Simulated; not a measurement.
# ZrSi2, r2SCAN: a self-consistent calculation at fixed positions

Program: an electronic-structure code (development build), plane waves with its own PAW datasets. The cell is a known structure type with other elements put in, then strained and with its atoms displaced. It was generated, and needn't be a real material.

## Input

Lengths are in Å, energies in eV and positions fractional. Keys for the starting density, mixing and convergence are left out.

```yaml
crystal:
  lattice:
    - [1.845693, 3.186828, 0.000262]
    - [-1.855535, 3.192511, -0.002322]
    - [0.002879, -0.001326, 4.11434]
  atoms:
    - { symbol: Zr, position: [0.016136, 0.002582, 0.006617] }
    - { symbol: Si, position: [0.336676, 0.332092, 0.4855] }
    - { symbol: Si, position: [0.666109, 0.687954, 0.506688] }
kpoints:
  mp_grid: { grid: [6, 6, 5], shift: [0.5, 0.0, 0.0] }
magnetization:
  spin_polarized: false
scf:
  occupations: { method: fermi_dirac }
  lower_state_search: "off"
hamiltonian:
  pseudopotentials: { kind: paw }
  xc: r2scan
basis:
  ecutwfc: 500
```

## Result

- Free energy: -5473.1367 eV per cell, -1824.3789 eV per atom (its zero depends on the PAW datasets)
- Energy extrapolated to zero smearing: -5473.1133 eV per cell
- Valence electrons: 20
- k-points at the start of the run: 90
- Spin: not polarised

Electrons near each atom are the smooth valence density's integral over a sphere (radii in Å: Zr 1.40, Si 1.40). The spheres may overlap, only waves up to 11 Å⁻¹ are summed, and the values aren't ionic charges.

| Atom | Electrons |
|---|---|
| Zr 1 | 10.00 |
| Si 2 | 4.23 |
| Si 3 | 4.22 |

Long-wave Fourier components of the smooth valence density, as its integral over the cell times exp(-iG·r), in electrons:

| h k l | d, Å | Re | Im |
|---|---|---|---|
| 0 0 1 | 4.114 | 3.77 | -0.45 |
| 0 1 0 | 3.206 | 5.19 | -0.02 |
| 1 0 0 | 3.197 | 4.93 | -0.65 |
| 1 1 0 | 3.190 | 4.80 | -0.64 |
| 0 1 -1 | 2.531 | 5.26 | 0.08 |
| 0 1 1 | 2.527 | 5.08 | -0.29 |
| 1 0 1 | 2.526 | 5.14 | -0.67 |
| 1 0 -1 | 2.523 | 5.31 | -0.29 |
| 1 1 -1 | 2.522 | 5.23 | -0.41 |
| 1 1 1 | 2.520 | 5.31 | -0.78 |
| 0 0 2 | 2.057 | 3.50 | -0.25 |
| 1 -1 0 | 1.851 | 2.41 | -0.23 |
| 1 2 0 | 1.846 | 2.36 | -0.32 |
| 2 1 0 | 1.841 | 2.34 | -0.55 |

This state isn't known to be the ground state.
